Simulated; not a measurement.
# Nb2S2C, PBE: a self-consistent calculation at fixed positions

Program: an electronic-structure code (development build), plane waves with its own PAW datasets. The cell is strained, with displaced atoms. It was generated, and needn't be a real material.

## Input

Lengths are in Å, energies in eV and positions fractional. Keys for the starting density, mixing and convergence are left out.

```yaml
crystal:
  lattice:
    - [1.703779, 2.879448, 0.001853]
    - [-1.643542, 2.84467, -0.001978]
    - [-0.010146, -1.908226, 8.946229]
  atoms:
    - { symbol: Nb, position: [0.37387, 0.35446, 0.098788] }
    - { symbol: Nb, position: [0.655293, 0.608575, 0.877518] }
    - { symbol: S, position: [0.227931, 0.181265, 0.677937] }
    - { symbol: S, position: [0.787661, 0.815519, 0.32172] }
    - { symbol: C, position: [0.014844, 0.967361, 0.986732] }
kpoints:
  mp_grid: { grid: [6, 6, 2], shift: [0.5, 0.5, 0.5] }
magnetization:
  spin_polarized: false
scf:
  occupations: { method: fermi_dirac }
  lower_state_search: "off"
hamiltonian:
  pseudopotentials: { kind: paw }
  xc: pbe
basis:
  ecutwfc: 420
```

## Result

- Free energy: -11162.5616 eV per cell, -2232.5123 eV per atom (its zero depends on the PAW datasets)
- Energy extrapolated to zero smearing: -11162.5391 eV per cell
- Valence electrons: 42
- k-points at the start of the run: 36
- Spin: not polarised

Electrons near each atom are the smooth valence density's integral over a sphere (radii in Å: Nb 1.40, S 1.32, C 1.06). The spheres may overlap, only waves up to 11 Å⁻¹ are summed, and the values aren't ionic charges.

| Atom | Electrons |
|---|---|
| Nb 1 | 11.65 |
| Nb 2 | 11.76 |
| S 3 | 5.23 |
| S 4 | 5.08 |
| C 5 | 4.20 |

Long-wave Fourier components of the smooth valence density, as its integral over the cell times exp(-iG·r), in electrons:

| h k l | d, Å | Re | Im |
|---|---|---|---|
| 0 0 1 | 8.946 | 17.2 | 1.67 |
| 0 0 2 | 4.473 | 1.43 | 1.03 |
| 0 0 3 | 2.982 | 0.97 | -0.84 |
| 1 0 0 | 2.899 | -4.98 | 0.47 |
| 1 0 -1 | 2.848 | -2.19 | -0.17 |
| 0 1 0 | 2.846 | -4.66 | -0.56 |
| 1 1 -1 | 2.845 | -7.66 | 0.57 |
| 0 1 -1 | 2.801 | -3.30 | 0.22 |
| 1 1 0 | 2.799 | -2.96 | 0.33 |
| 1 0 1 | 2.676 | -6.10 | 0.03 |
| 1 1 -2 | 2.632 | -5.51 | 1.16 |
| 0 1 1 | 2.631 | -6.67 | -1.54 |
| 1 0 -2 | 2.560 | 11.3 | -2.32 |
| 0 1 -2 | 2.528 | 9.80 | -0.07 |

This state isn't known to be the ground state.
